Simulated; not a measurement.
# C4B4Nd2, PBE: a self-consistent calculation at fixed positions

Program: an electronic-structure code (development build), plane waves with its own PAW datasets. The cell is strained, with displaced atoms. It was generated, and needn't be a real material.

## Input

Lengths are in Å, energies in eV and positions fractional. Keys for the starting density, mixing and convergence are left out.

```yaml
crystal:
  lattice:
    - [5.275299, -0.099715, -0.034724]
    - [-0.099715, 5.206197, 0.07174]
    - [-0.024299, 0.050201, 3.813009]
  atoms:
    - { symbol: C, position: [0.135984, 0.680992, 0.503614] }
    - { symbol: C, position: [0.331253, 0.151617, 0.476363] }
    - { symbol: C, position: [0.821281, 0.347155, 0.502636] }
    - { symbol: C, position: [0.680946, 0.826782, 0.546744] }
    - { symbol: B, position: [0.342208, 0.858631, 0.476107] }
    - { symbol: B, position: [0.105876, 0.365609, 0.476568] }
    - { symbol: B, position: [0.647039, 0.148584, 0.517056] }
    - { symbol: B, position: [0.893356, 0.595792, 0.518647] }
    - { symbol: Nd, position: [0.97397, 0.992453, 0.015404] }
    - { symbol: Nd, position: [0.501615, 0.490132, 0.021399] }
kpoints:
  mp_grid: { grid: [4, 4, 5], shift: [0.5, 0.0, 0.5] }
magnetization:
  spin_polarized: false
scf:
  occupations: { method: fermi_dirac }
  lower_state_search: "off"
hamiltonian:
  pseudopotentials: { kind: paw }
  xc: pbe
basis:
  ecutwfc: 420
```

## Result

- Free energy: -16286.8135 eV per cell, -1628.6814 eV per atom (its zero depends on the PAW datasets)
- Energy extrapolated to zero smearing: -16286.3223 eV per cell
- Valence electrons: 56
- k-points at the start of the run: 40
- Spin: not polarised

Electrons near each atom are the smooth valence density's integral over a sphere (radii in Å: C 1.06, B 1.15, Nd 1.40). The spheres may overlap, only waves up to 11 Å⁻¹ are summed, and the values aren't ionic charges.

| Atom | Electrons |
|---|---|
| C 1 | 4.70 |
| C 2 | 4.19 |
| C 3 | 4.91 |
| C 4 | 4.00 |
| B 5 | 3.91 |
| B 6 | 3.84 |
| B 7 | 3.98 |
| B 8 | 4.80 |
| Nd 9 | 11.71 |
| Nd 10 | 11.65 |

Long-wave Fourier components of the smooth valence density, as its integral over the cell times exp(-iG·r), in electrons:

| h k l | d, Å | Re | Im |
|---|---|---|---|
| 1 0 0 | 5.272 | 1.45 | 2.41 |
| 0 1 0 | 5.202 | -0.39 | -0.08 |
| 0 0 1 | 3.812 | -2.18 | -1.59 |
| 1 -1 0 | 3.775 | 9.78 | -1.44 |
| 1 1 0 | 3.635 | 10.5 | 1.66 |
| 0 1 1 | 3.114 | -0.51 | 0.16 |
| 1 0 -1 | 3.107 | 0.15 | 0.61 |
| 1 0 1 | 3.071 | -2.68 | 0.96 |
| 0 1 -1 | 3.036 | 1.40 | -0.42 |
| 1 -1 -1 | 2.721 | 16.8 | 2.88 |
| 1 -1 1 | 2.645 | 15.1 | 0.55 |
| 1 1 1 | 2.644 | 14.1 | 0.23 |
| 2 0 0 | 2.636 | 6.17 | 1.35 |
| 1 1 -1 | 2.617 | 14.3 | 3.20 |

This state isn't known to be the ground state.
